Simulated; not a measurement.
# Pt4Ho2Si4, PBE +U: a self-consistent calculation at fixed positions

Program: an electronic-structure code (development build), plane waves with its own PAW datasets. The cell is a known structure type with other elements put in, at an estimated volume. It was generated, and needn't be a real material.

## Input

Lengths are in Å, energies in eV and positions fractional. Keys for the starting density, mixing and convergence are left out.

```yaml
crystal:
  lattice:
    - [4.14324928, 4.14324928, 0.0]
    - [6.21487392, 2.07162464, -4.8946624]
    - [2.07162464, 6.21487392, -4.8946624]
  atoms:
    - { symbol: Pt, position: [0.25, 0.0, 0.5] }
    - { symbol: Pt, position: [0.75, 0.5, 0.0] }
    - { symbol: Pt, position: [0.25, 0.5, 0.0] }
    - { symbol: Pt, position: [0.75, 0.0, 0.5] }
    - { symbol: Ho, position: [0.0, 0.0, 0.0] }
    - { symbol: Ho, position: [0.5, 0.5, 0.5] }
    - { symbol: Si, position: [0.25, 0.125, 0.125] }
    - { symbol: Si, position: [0.75, 0.625, 0.625] }
    - { symbol: Si, position: [0.25, 0.375, 0.375] }
    - { symbol: Si, position: [0.75, 0.875, 0.875] }
kpoints:
  mp_grid: { grid: [5, 4, 4], shift: [0.0, 0.5, 0.5] }
magnetization:
  spin_polarized: true
scf:
  occupations: { method: fermi_dirac, width: 0.0183 }
hamiltonian:
  pseudopotentials: { kind: paw }
  xc: pbe
  hubbard:
    projectors: all-electron-ortho-atomic
    sites: [{ species: Ho, l: f, u_eff: 2.26 }]
basis:
  ecutwfc: 420
```

## Result

- Free energy: -75282.7600 eV per cell, -7528.2760 eV per atom (its zero depends on the PAW datasets)
- Energy extrapolated to zero smearing: -75282.7536 eV per cell
- Valence electrons: 130
- k-points at the start of the run: 26
- Spin: collinear
- Total spin moment of the cell: about 7.6 μB

Electrons near each atom are the smooth valence density's integral over a sphere (radii in Å: Pt 1.40, Ho 1.40, Si 1.40). The spheres may overlap, only waves up to 11 Å⁻¹ are summed, and the values aren't ionic charges. The spin moments are the program's own, from other spheres that don't overlap.

| Atom | Electrons | Spin moment, μB |
|---|---|---|
| Pt 1 | 17.35 | 0.02 |
| Pt 2 | 17.35 | 0.02 |
| Pt 3 | 17.35 | 0.02 |
| Pt 4 | 17.35 | 0.02 |
| Ho 5 | 18.84 | 3.70 |
| Ho 6 | 18.84 | 3.70 |
| Si 7 | 3.96 | 0.00 |
| Si 8 | 3.96 | 0.00 |
| Si 9 | 3.96 | 0.00 |
| Si 10 | 3.96 | 0.00 |

Long-wave Fourier components of the smooth valence density, as its integral over the cell times exp(-iG·r), in electrons:

| h k l | d, Å | Re | Im |
|---|---|---|---|
| 0 1 1 | 4.895 | -24.3 | 0.00 |
| 1 0 1 | 3.816 | 25.9 | 0.00 |
| 1 1 0 | 3.816 | 25.9 | 0.00 |
| 1 1 2 | 3.816 | 25.9 | 0.00 |
| 1 2 1 | 3.816 | 25.9 | 0.00 |
| 0 1 -1 | 2.930 | -12.1 | 0.00 |
| 2 2 2 | 2.930 | -12.1 | 0.00 |
| 1 0 -1 | 2.563 | 25.6 | 0.00 |
| 1 2 3 | 2.563 | 25.6 | 0.00 |
| 1 3 2 | 2.563 | 25.6 | 0.00 |
| 1 -1 0 | 2.563 | 25.6 | 0.00 |
| 0 0 2 | 2.514 | 59.3 | 0.00 |
| 0 2 0 | 2.514 | 59.3 | 0.00 |
| 2 3 3 | 2.514 | 59.3 | 0.00 |

This state isn't known to be the ground state. An open f shell has many self-consistent states, and a run often ends in a higher one.
